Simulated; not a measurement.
# Cs2InBiBr6, ωPBEh: a self-consistent calculation at fixed positions

Program: an electronic-structure code (development build), plane waves with its own PAW datasets. The cell is a known structure type with other elements put in, at an estimated volume. It was generated, and needn't be a real material.

## Input

Lengths are in Å, energies in eV and positions fractional. Keys for the starting density, mixing and convergence are left out.

```yaml
crystal:
  lattice:
    - [0.0, 5.479117, 5.479117]
    - [5.479117, 0.0, 5.479117]
    - [5.479117, 5.479117, 0.0]
  atoms:
    - { symbol: Cs, position: [0.25, 0.25, 0.25] }
    - { symbol: Cs, position: [0.75, 0.75, 0.75] }
    - { symbol: In, position: [0.0, 0.0, 0.0] }
    - { symbol: Bi, position: [0.5, 0.5, 0.5] }
    - { symbol: Br, position: [0.76021, 0.23979, 0.23979] }
    - { symbol: Br, position: [0.23979, 0.76021, 0.23979] }
    - { symbol: Br, position: [0.23979, 0.76021, 0.76021] }
    - { symbol: Br, position: [0.76021, 0.23979, 0.76021] }
    - { symbol: Br, position: [0.23979, 0.23979, 0.76021] }
    - { symbol: Br, position: [0.76021, 0.76021, 0.23979] }
kpoints:
  mp_grid: { grid: [2, 2, 2], shift: [0, 0, 0] }
magnetization:
  spin_polarized: false
scf:
  occupations: { method: fermi_dirac }
hamiltonian:
  pseudopotentials: { kind: paw }
  xc: wpbeh
basis:
  ecutwfc: 420
```

## Result

The hybrid ran on the mesh above. Its free energy and density were then corrected to a 3×3×3 mesh, by adding the change that a PBE run showed between the two meshes.

- Free energy: -46047.7238 eV per cell, -4604.7724 eV per atom (its zero depends on the PAW datasets)
- Valence electrons: 88
- k-points at the start of the run: 3
- Spin: not polarised

Electrons near each atom are the smooth valence density's integral over a sphere (radii in Å: Cs 1.40, In 1.40, Bi 1.40, Br 1.40). The spheres may overlap, only waves up to 11 Å⁻¹ are summed, and the values aren't ionic charges.

| Atom | Electrons |
|---|---|
| Cs 1 | 6.67 |
| Cs 2 | 6.67 |
| In 3 | 11.61 |
| Bi 4 | 12.72 |
| Br 5 | 6.16 |
| Br 6 | 6.16 |
| Br 7 | 6.16 |
| Br 8 | 6.16 |
| Br 9 | 6.16 |
| Br 10 | 6.16 |

Long-wave Fourier components of the smooth valence density, as its integral over the cell times exp(-iG·r), in electrons:

| h k l | d, Å | Re | Im |
|---|---|---|---|
| 0 0 1 | 6.327 | 0.82 | 0.00 |
| 0 1 0 | 6.327 | 0.82 | 0.00 |
| 1 0 0 | 6.327 | 0.82 | 0.00 |
| 1 1 1 | 6.327 | 0.82 | 0.00 |
| 0 1 1 | 5.479 | 21.2 | 0.00 |
| 1 0 1 | 5.479 | 21.2 | 0.00 |
| 1 1 0 | 5.479 | 21.2 | 0.00 |
| 0 1 -1 | 3.874 | 19.5 | 0.00 |
| 1 0 -1 | 3.874 | 19.5 | 0.00 |
| 1 1 2 | 3.874 | 19.5 | 0.00 |
| 1 2 1 | 3.874 | 19.5 | 0.00 |
| 1 -1 0 | 3.874 | 19.5 | 0.00 |
| 2 1 1 | 3.874 | 19.5 | 0.00 |
| 0 1 2 | 3.304 | -0.92 | 0.00 |

This state isn't known to be the ground state.
